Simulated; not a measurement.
# Au6Sn8Li2, r2SCAN: a self-consistent calculation at fixed positions

Program: an electronic-structure code (development build), plane waves with its own PAW datasets. The cell is disordered. It was generated, and needn't be a real material.

## Input

Lengths are in Å, energies in eV and positions fractional. Keys for the starting density, mixing and convergence are left out.

```yaml
crystal:
  lattice:
    - [7.107756, 0.056882, 0.977275]
    - [-0.917602, 7.984934, 2.084294]
    - [-1.378199, -0.593434, 6.623639]
  atoms:
    - { symbol: Au, position: [0.730801, 0.118893, 0.321196] }
    - { symbol: Au, position: [0.731228, 0.394252, 0.563645] }
    - { symbol: Sn, position: [0.513593, 0.575168, 0.214257] }
    - { symbol: Sn, position: [0.361408, 0.244228, 0.446446] }
    - { symbol: Au, position: [0.376785, 0.334766, 0.851578] }
    - { symbol: Au, position: [0.766016, 0.406625, 0.996416] }
    - { symbol: Au, position: [0.097649, 0.106404, 0.154605] }
    - { symbol: Au, position: [0.264625, 0.862384, 0.499452] }
    - { symbol: Sn, position: [0.624497, 0.049322, 0.744343] }
    - { symbol: Sn, position: [0.11936, 0.519214, 0.470273] }
    - { symbol: Sn, position: [0.822208, 0.761425, 0.432581] }
    - { symbol: Sn, position: [0.029577, 0.16244, 0.711059] }
    - { symbol: Sn, position: [0.555391, 0.686211, 0.773699] }
    - { symbol: Sn, position: [0.140478, 0.583507, 0.988083] }
    - { symbol: Li, position: [0.885571, 0.839698, 0.004481] }
    - { symbol: Li, position: [0.435833, 0.944925, 0.116926] }
kpoints:
  mp_grid: { grid: [3, 3, 3], shift: [0.5, 0.5, 0.5] }
magnetization:
  spin_polarized: false
scf:
  occupations: { method: fermi_dirac }
  lower_state_search: "off"
hamiltonian:
  pseudopotentials: { kind: paw }
  xc: r2scan
basis:
  ecutwfc: 500
```

## Result

- Free energy: -127698.8724 eV per cell, -7981.1795 eV per atom (its zero depends on the PAW datasets)
- Energy extrapolated to zero smearing: -127698.7694 eV per cell
- Valence electrons: 232
- k-points at the start of the run: 14
- Spin: not polarised

Electrons near each atom are the smooth valence density's integral over a sphere (radii in Å: Au 1.40, Sn 1.40, Li 1.40). The spheres may overlap, only waves up to 11 Å⁻¹ are summed, and the values aren't ionic charges.

| Atom | Electrons |
|---|---|
| Au 1 | 17.75 |
| Au 2 | 17.83 |
| Sn 3 | 12.20 |
| Sn 4 | 12.19 |
| Au 5 | 17.75 |
| Au 6 | 17.75 |
| Au 7 | 17.72 |
| Au 8 | 17.72 |
| Sn 9 | 12.19 |
| Sn 10 | 12.14 |
| Sn 11 | 12.14 |
| Sn 12 | 12.13 |
| Sn 13 | 12.17 |
| Sn 14 | 12.10 |
| Li 15 | 2.51 |
| Li 16 | 2.45 |

Long-wave Fourier components of the smooth valence density, as its integral over the cell times exp(-iG·r), in electrons:

| h k l | d, Å | Re | Im |
|---|---|---|---|
| 0 1 0 | 8.150 | -15.2 | -31.6 |
| 1 0 0 | 7.146 | -8.86 | 8.35 |
| 0 0 1 | 6.665 | -20.2 | 3.16 |
| 0 1 1 | 5.683 | -10.9 | -20.6 |
| 1 -1 0 | 5.529 | 2.51 | -4.15 |
| 1 1 0 | 5.230 | 19.2 | -8.51 |
| 1 0 -1 | 5.021 | 0.99 | 13.0 |
| 0 1 -1 | 4.758 | -21.9 | 2.67 |
| 1 0 1 | 4.740 | 1.62 | -16.3 |
| 1 -1 -1 | 4.653 | 18.6 | 13.1 |
| 1 1 1 | 4.269 | 4.96 | -16.1 |
| 0 2 0 | 4.075 | 2.33 | -11.6 |
| 1 1 -1 | 3.976 | 2.88 | 5.03 |
| 1 -1 1 | 3.946 | 14.6 | 6.64 |

This state isn't known to be the ground state.
